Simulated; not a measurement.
# SrSnHGa, r2SCAN: a self-consistent calculation at fixed positions

Program: an electronic-structure code (development build), plane waves with its own PAW datasets. The cell is strained, with displaced atoms. It was generated, and needn't be a real material.

## Input

Lengths are in Å, energies in eV and positions fractional. Keys for the starting density, mixing and convergence are left out.

```yaml
crystal:
  lattice:
    - [4.532842, -0.045209, -0.039202]
    - [-2.305573, 3.86405, 0.005604]
    - [-0.045395, -0.018716, 5.177619]
  atoms:
    - { symbol: Sr, position: [0.974405, 0.002733, 0.031164] }
    - { symbol: Sn, position: [0.334516, 0.687514, 0.453238] }
    - { symbol: H, position: [0.653835, 0.34852, 0.929016] }
    - { symbol: Ga, position: [0.68618, 0.329103, 0.620358] }
kpoints:
  mp_grid: { grid: [5, 5, 4], shift: [0.0, 0.5, 0.5] }
magnetization:
  spin_polarized: false
scf:
  occupations: { method: fermi_dirac }
  lower_state_search: "off"
hamiltonian:
  pseudopotentials: { kind: paw }
  xc: r2scan
basis:
  ecutwfc: 500
```

## Result

- Free energy: -13402.0193 eV per cell, -3350.5048 eV per atom (its zero depends on the PAW datasets)
- Energy extrapolated to zero smearing: -13402.0189 eV per cell
- Valence electrons: 38
- k-points at the start of the run: 50
- Spin: not polarised

Electrons near each atom are the smooth valence density's integral over a sphere (radii in Å: Sr 1.40, Sn 1.40, H 0.66, Ga 1.40). The spheres may overlap, only waves up to 11 Å⁻¹ are summed, and the values aren't ionic charges.

| Atom | Electrons |
|---|---|
| Sr 1 | 7.98 |
| Sn 2 | 12.38 |
| H 3 | 0.70 |
| Ga 4 | 12.19 |

Long-wave Fourier components of the smooth valence density, as its integral over the cell times exp(-iG·r), in electrons:

| h k l | d, Å | Re | Im |
|---|---|---|---|
| 0 0 1 | 5.177 | -11.2 | 3.39 |
| 1 -1 0 | 3.938 | -6.90 | 0.22 |
| 1 0 0 | 3.869 | -3.71 | 2.49 |
| 0 1 0 | 3.841 | -3.31 | -0.60 |
| 1 -1 -1 | 3.152 | 6.12 | 2.55 |
| 1 0 -1 | 3.127 | 19.2 | 4.37 |
| 1 -1 1 | 3.117 | 20.9 | -4.43 |
| 0 1 -1 | 3.096 | 2.46 | 1.07 |
| 0 1 1 | 3.074 | 18.5 | -5.24 |
| 1 0 1 | 3.072 | 2.79 | -0.32 |
| 0 0 2 | 2.588 | 10.2 | -5.39 |
| 2 -1 0 | 2.266 | 16.7 | -0.19 |
| 1 -2 0 | 2.249 | 16.7 | 0.92 |
| 1 1 0 | 2.210 | 16.6 | -1.12 |

This state isn't known to be the ground state.
